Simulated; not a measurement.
# Ru2Nb2, a composed functional: a self-consistent calculation at fixed positions

Program: an electronic-structure code (development build), plane waves with its own PAW datasets. The cell is strained, with displaced atoms. It was generated, and needn't be a real material.

## Input

Lengths are in Å, energies in eV and positions fractional. Keys for the starting density, mixing and convergence are left out.

```yaml
crystal:
  lattice:
    - [6.268456, 0.004393, 0.000223]
    - [0.002197, 3.15729, -0.000245]
    - [0.000111, -0.000245, 3.147231]
  atoms:
    - { symbol: Ru, position: [0.203873, 0.535407, 0.499823] }
    - { symbol: Ru, position: [0.753658, 0.524229, 0.474947] }
    - { symbol: Nb, position: [0.014318, 0.939473, 0.00774] }
    - { symbol: Nb, position: [0.481095, 0.007647, 0.043134] }
kpoints:
  mp_grid: { grid: [3, 6, 6], shift: [0.5, 0.5, 0.5] }
magnetization:
  spin_polarized: false
scf:
  occupations: { method: fermi_dirac }
  lower_state_search: "off"
hamiltonian:
  pseudopotentials: { kind: paw }
  xc: { exchange: rpw86, correlation: pbe }
basis:
  ecutwfc: 420
```

## Result

- Free energy: -21027.1477 eV per cell, -5256.7869 eV per atom (its zero depends on the PAW datasets)
- Energy extrapolated to zero smearing: -21027.0804 eV per cell
- Valence electrons: 58
- k-points at the start of the run: 54
- Spin: not polarised

Electrons near each atom are the smooth valence density's integral over a sphere (radii in Å: Ru 1.40, Nb 1.40). The spheres may overlap, only waves up to 11 Å⁻¹ are summed, and the values aren't ionic charges.

| Atom | Electrons |
|---|---|
| Ru 1 | 15.72 |
| Ru 2 | 15.30 |
| Nb 3 | 11.94 |
| Nb 4 | 11.41 |

Long-wave Fourier components of the smooth valence density, as its integral over the cell times exp(-iG·r), in electrons:

| h k l | d, Å | Re | Im |
|---|---|---|---|
| 1 0 0 | 6.269 | 4.39 | -1.69 |
| 0 1 0 | 3.157 | -6.05 | 6.19 |
| 0 0 1 | 3.147 | -6.03 | -3.90 |
| 2 0 0 | 3.134 | -4.53 | -4.70 |
| 1 1 0 | 2.821 | -2.40 | 1.52 |
| 1 -1 0 | 2.818 | -3.91 | -5.00 |
| 1 0 1 | 2.813 | -1.34 | -0.21 |
| 1 0 -1 | 2.813 | -3.73 | -2.86 |
| 0 1 -1 | 2.229 | 21.6 | -0.74 |
| 0 1 1 | 2.229 | 22.0 | -1.40 |
| 2 1 0 | 2.226 | 21.9 | 2.78 |
| 2 -1 0 | 2.223 | 19.5 | 4.50 |
| 2 0 1 | 2.221 | 21.2 | 3.32 |
| 2 0 -1 | 2.221 | 20.6 | 3.92 |

This state isn't known to be the ground state.
